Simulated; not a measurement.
# AgB2Fe, PBE: a self-consistent calculation at fixed positions

Program: an electronic-structure code (development build), plane waves with its own PAW datasets. The cell is a known structure type with other elements put in, then strained and with its atoms displaced. It was generated, and needn't be a real material.

## Input

Lengths are in Å, energies in eV and positions fractional. Keys for the starting density, mixing and convergence are left out.

```yaml
crystal:
  lattice:
    - [2.835304, -0.060907, 0.009694]
    - [-1.470399, 2.508533, 0.000276]
    - [-1.415468, 0.868538, 5.924437]
  atoms:
    - { symbol: Ag, position: [0.995891, 0.957521, 0.00236] }
    - { symbol: B, position: [0.1063, 0.911803, 0.325755] }
    - { symbol: B, position: [0.888868, 0.124576, 0.668855] }
    - { symbol: Fe, position: [0.522218, 0.520132, 0.49489] }
kpoints:
  mp_grid: { grid: [7, 7, 3], shift: [0.5, 0.0, 0.5] }
magnetization:
  spin_polarized: false
scf:
  occupations: { method: fermi_dirac }
  lower_state_search: "off"
hamiltonian:
  pseudopotentials: { kind: paw }
  xc: pbe
basis:
  ecutwfc: 420
```

## Result

- Free energy: -12378.4888 eV per cell, -3094.6222 eV per atom (its zero depends on the PAW datasets)
- Energy extrapolated to zero smearing: -12378.4571 eV per cell
- Valence electrons: 41
- k-points at the start of the run: 74
- Spin: not polarised

Electrons near each atom are the smooth valence density's integral over a sphere (radii in Å: Ag 1.40, B 1.15, Fe 1.40). The spheres may overlap, only waves up to 11 Å⁻¹ are summed, and the values aren't ionic charges.

| Atom | Electrons |
|---|---|
| Ag 1 | 18.52 |
| B 2 | 3.33 |
| B 3 | 3.17 |
| Fe 4 | 17.12 |

Long-wave Fourier components of the smooth valence density, as its integral over the cell times exp(-iG·r), in electrons:

| h k l | d, Å | Re | Im |
|---|---|---|---|
| 0 0 1 | 5.927 | 0.02 | -0.76 |
| 0 0 2 | 2.964 | 22.3 | 0.32 |
| 1 -1 -1 | 2.480 | 1.67 | -1.74 |
| 0 1 0 | 2.451 | 1.63 | 3.89 |
| 1 -1 0 | 2.414 | 20.4 | -2.60 |
| 1 0 0 | 2.396 | 1.87 | 1.69 |
| 0 1 1 | 2.388 | 20.0 | 1.59 |
| 1 0 -1 | 2.326 | 19.7 | -1.25 |
| 1 -1 -2 | 2.179 | 16.9 | -2.77 |
| 0 1 -1 | 2.159 | 16.5 | 1.28 |
| 1 0 1 | 2.129 | 16.7 | -0.93 |
| 1 -1 1 | 2.052 | -1.22 | -2.48 |
| 0 1 2 | 2.036 | -1.14 | 2.58 |
| 1 0 -2 | 1.991 | -0.75 | 2.15 |

This state isn't known to be the ground state.
